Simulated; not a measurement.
# B2N4Li6, PBE: a self-consistent calculation at fixed positions

Program: an electronic-structure code (development build), plane waves with its own PAW datasets. The cell is strained, with displaced atoms. It was generated, and needn't be a real material.

## Input

Lengths are in Å, energies in eV and positions fractional. Keys for the starting density, mixing and convergence are left out.

```yaml
crystal:
  lattice:
    - [4.669515, -0.000731, 0.007172]
    - [-0.000731, 4.652494, -0.003443]
    - [0.008122, -0.0039, 5.272059]
  atoms:
    - { symbol: B, position: [0.00329, 4.2e-05, 0.001628] }
    - { symbol: B, position: [0.500691, 0.50327, 0.503486] }
    - { symbol: "N", position: [0.296924, 0.296814, 0.498202] }
    - { symbol: "N", position: [0.200941, 0.795274, 0.999547] }
    - { symbol: "N", position: [0.702975, 0.704744, 0.496235] }
    - { symbol: "N", position: [0.793251, 0.202125, 0.003491] }
    - { symbol: Li, position: [0.994772, 0.503174, 0.250205] }
    - { symbol: Li, position: [0.002483, 0.497146, 0.7466] }
    - { symbol: Li, position: [0.500918, 0.002633, 0.250442] }
    - { symbol: Li, position: [0.502081, 0.001494, 0.75247] }
    - { symbol: Li, position: [0.002776, 0.998234, 0.496701] }
    - { symbol: Li, position: [0.498294, 0.497734, 0.002362] }
kpoints:
  mp_grid: { grid: [4, 4, 4], shift: [0.5, 0.5, 0.0] }
magnetization:
  spin_polarized: false
scf:
  occupations: { method: fermi_dirac }
  lower_state_search: "off"
hamiltonian:
  pseudopotentials: { kind: paw }
  xc: pbe
basis:
  ecutwfc: 420
```

## Result

- Free energy: -3085.9962 eV per cell, -257.1663 eV per atom (its zero depends on the PAW datasets)
- Energy extrapolated to zero smearing: -3085.9962 eV per cell
- Valence electrons: 44
- k-points at the start of the run: 32
- Spin: not polarised

Electrons near each atom are the smooth valence density's integral over a sphere (radii in Å: B 1.15, N 1.02, Li 1.40). The spheres may overlap, only waves up to 11 Å⁻¹ are summed, and the values aren't ionic charges.

| Atom | Electrons |
|---|---|
| B 1 | 4.42 |
| B 2 | 4.43 |
| N 3 | 5.11 |
| N 4 | 5.14 |
| N 5 | 5.14 |
| N 6 | 5.11 |
| Li 7 | 3.28 |
| Li 8 | 3.24 |
| Li 9 | 3.29 |
| Li 10 | 3.25 |
| Li 11 | 3.23 |
| Li 12 | 3.23 |

Long-wave Fourier components of the smooth valence density, as the integral over the cell of the density times exp(-iG·r), in electrons:

| h k l | d, Å | Re | Im |
|---|---|---|---|
| 0 0 1 | 5.272 | -0.02 | -0.32 |
| 1 0 0 | 4.670 | -0.05 | 0.04 |
| 0 1 0 | 4.652 | 0.03 | 0.00 |
| 1 0 1 | 3.501 | 3.83 | -0.02 |
| 0 1 -1 | 3.491 | 3.69 | -0.03 |
| 1 0 -1 | 3.490 | 3.36 | 0.06 |
| 0 1 1 | 3.486 | 3.72 | -0.11 |
| 1 -1 0 | 3.296 | 0.03 | -0.15 |
| 1 1 0 | 3.295 | 0.03 | 0.26 |
| 1 -1 1 | 2.799 | -12.5 | -0.21 |
| 1 1 1 | 2.796 | 12.4 | 0.20 |
| 1 1 -1 | 2.793 | 12.4 | 0.24 |
| 1 -1 -1 | 2.791 | -12.2 | 0.02 |
| 0 0 2 | 2.636 | 11.0 | 0.05 |

This state isn't known to be the ground state.
